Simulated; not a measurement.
# Th2Ga4, r2SCAN: a self-consistent calculation at fixed positions

Program: an electronic-structure code (development build), plane waves with its own PAW datasets. The cell matches entry 1522653 of the Crystallography Open Database, at 0.987 times its volume per atom.

## Input

Lengths are in Å, energies in eV and positions fractional. Keys for the starting density, mixing and convergence are left out.

```yaml
crystal:
  lattice:
    - [0.0, 4.228398, 0.0]
    - [4.228398, 0.0, 0.0]
    - [2.114199, 2.114199, -7.318304]
  atoms:
    - { symbol: Th, position: [0.0, 0.0, 0.0] }
    - { symbol: Th, position: [0.75, 0.25, 0.5] }
    - { symbol: Ga, position: [0.4166, 0.4166, 0.1668] }
    - { symbol: Ga, position: [0.1666, 0.6666, 0.6668] }
    - { symbol: Ga, position: [0.3334, 0.8334, 0.3332] }
    - { symbol: Ga, position: [0.5834, 0.5834, 0.8332] }
kpoints:
  mp_grid: { grid: [5, 5, 3], shift: [0.0, 0.0, 0.0] }
magnetization:
  spin_polarized: false
scf:
  occupations: { method: fermi_dirac }
  lower_state_search: "off"
hamiltonian:
  pseudopotentials: { kind: paw }
  xc: r2scan
basis:
  ecutwfc: 500
```

## Result

- Free energy: -41654.6373 eV per cell, -6942.4396 eV per atom (its zero depends on the PAW datasets)
- Energy extrapolated to zero smearing: -41654.6159 eV per cell
- Valence electrons: 76
- k-points at the start of the run: 24
- Spin: not polarised

Electrons near each atom are the smooth valence density's integral over a sphere (radii in Å: Th 1.40, Ga 1.40). The spheres may overlap, only waves up to 11 Å⁻¹ are summed, and the values aren't ionic charges.

| Atom | Electrons |
|---|---|
| Th 1 | 8.46 |
| Th 2 | 8.46 |
| Ga 3 | 12.40 |
| Ga 4 | 12.40 |
| Ga 5 | 12.40 |
| Ga 6 | 12.40 |

Long-wave Fourier components of the smooth valence density, as its integral over the cell times exp(-iG·r), in electrons:

| h k l | d, Å | Re | Im |
|---|---|---|---|
| 0 1 0 | 4.062 | -12.0 | 12.0 |
| 0 1 1 | 4.062 | -12.0 | -12.0 |
| 1 0 0 | 4.062 | -12.0 | -12.0 |
| 1 0 1 | 4.062 | -12.0 | 12.0 |
| 0 0 2 | 3.659 | -9.66 | 0.00 |
| 0 1 2 | 3.195 | 4.15 | -4.15 |
| 0 1 -1 | 3.195 | 4.15 | 4.15 |
| 1 0 2 | 3.195 | 4.15 | 4.15 |
| 1 0 -1 | 3.195 | 4.15 | -4.15 |
| 1 1 0 | 2.768 | 23.5 | 0.00 |
| 1 1 2 | 2.768 | 23.5 | 0.00 |
| 1 -1 1 | 2.768 | 23.5 | 0.00 |
| 1 -1 -1 | 2.768 | 23.5 | 0.00 |
| 0 1 3 | 2.407 | 15.9 | 15.9 |

This state isn't known to be the ground state.
